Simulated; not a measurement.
# Cs2MoCl6, RPBE: a self-consistent calculation at fixed positions

Program: an electronic-structure code (development build), plane waves with its own PAW datasets. The cell matches entry 8102884 of the Crystallography Open Database, at 1.030 times its volume per atom.

## Input

Lengths are in Å, energies in eV and positions fractional. Keys for the starting density, mixing and convergence are left out.

```yaml
crystal:
  lattice:
    - [0.0, 5.155712, 5.155712]
    - [5.155712, 0.0, 5.155712]
    - [5.155712, 5.155712, 0.0]
  atoms:
    - { symbol: Cs, position: [0.25, 0.25, 0.25] }
    - { symbol: Cs, position: [0.75, 0.75, 0.75] }
    - { symbol: Mo, position: [0.0, 0.0, 0.0] }
    - { symbol: Cl, position: [0.2306, 0.7694, 0.2306] }
    - { symbol: Cl, position: [0.2306, 0.7694, 0.7694] }
    - { symbol: Cl, position: [0.7694, 0.2306, 0.7694] }
    - { symbol: Cl, position: [0.7694, 0.2306, 0.2306] }
    - { symbol: Cl, position: [0.2306, 0.2306, 0.7694] }
    - { symbol: Cl, position: [0.7694, 0.7694, 0.2306] }
kpoints:
  mp_grid: { grid: [3, 3, 3], shift: [0.0, 0.0, 0.0] }
magnetization:
  spin_polarized: false
scf:
  occupations: { method: fermi_dirac }
  lower_state_search: "off"
hamiltonian:
  pseudopotentials: { kind: paw }
  xc: rpbe
basis:
  ecutwfc: 420
```

## Result

- Free energy: -22835.9983 eV per cell, -2537.3331 eV per atom (its zero depends on the PAW datasets)
- Energy extrapolated to zero smearing: -22835.8281 eV per cell
- Valence electrons: 74
- k-points at the start of the run: 4
- Spin: not polarised

Electrons near each atom are the smooth valence density's integral over a sphere (radii in Å: Cs 1.40, Mo 1.40, Cl 1.28). The spheres may overlap, only waves up to 11 Å⁻¹ are summed, and the values aren't ionic charges.

| Atom | Electrons |
|---|---|
| Cs 1 | 6.71 |
| Cs 2 | 6.71 |
| Mo 3 | 12.62 |
| Cl 4 | 6.26 |
| Cl 5 | 6.26 |
| Cl 6 | 6.26 |
| Cl 7 | 6.26 |
| Cl 8 | 6.26 |
| Cl 9 | 6.26 |

Long-wave Fourier components of the smooth valence density, as its integral over the cell times exp(-iG·r), in electrons:

| h k l | d, Å | Re | Im |
|---|---|---|---|
| 0 1 0 | 5.953 | 15.9 | 0.00 |
| 1 0 0 | 5.953 | 15.9 | 0.00 |
| 1 1 1 | 5.953 | 15.9 | 0.00 |
| 0 0 1 | 5.953 | 15.9 | 0.00 |
| 0 1 1 | 5.156 | 10.7 | 0.00 |
| 1 0 1 | 5.156 | 10.7 | 0.00 |
| 1 1 0 | 5.156 | 10.7 | 0.00 |
| 1 -1 0 | 3.646 | 8.95 | 0.00 |
| 1 2 1 | 3.646 | 8.95 | 0.00 |
| 2 1 1 | 3.646 | 8.95 | 0.00 |
| 0 1 -1 | 3.646 | 8.95 | 0.00 |
| 1 0 -1 | 3.646 | 8.95 | 0.00 |
| 1 1 2 | 3.646 | 8.95 | 0.00 |
| 0 2 1 | 3.109 | 6.98 | 0.00 |

This state isn't known to be the ground state.
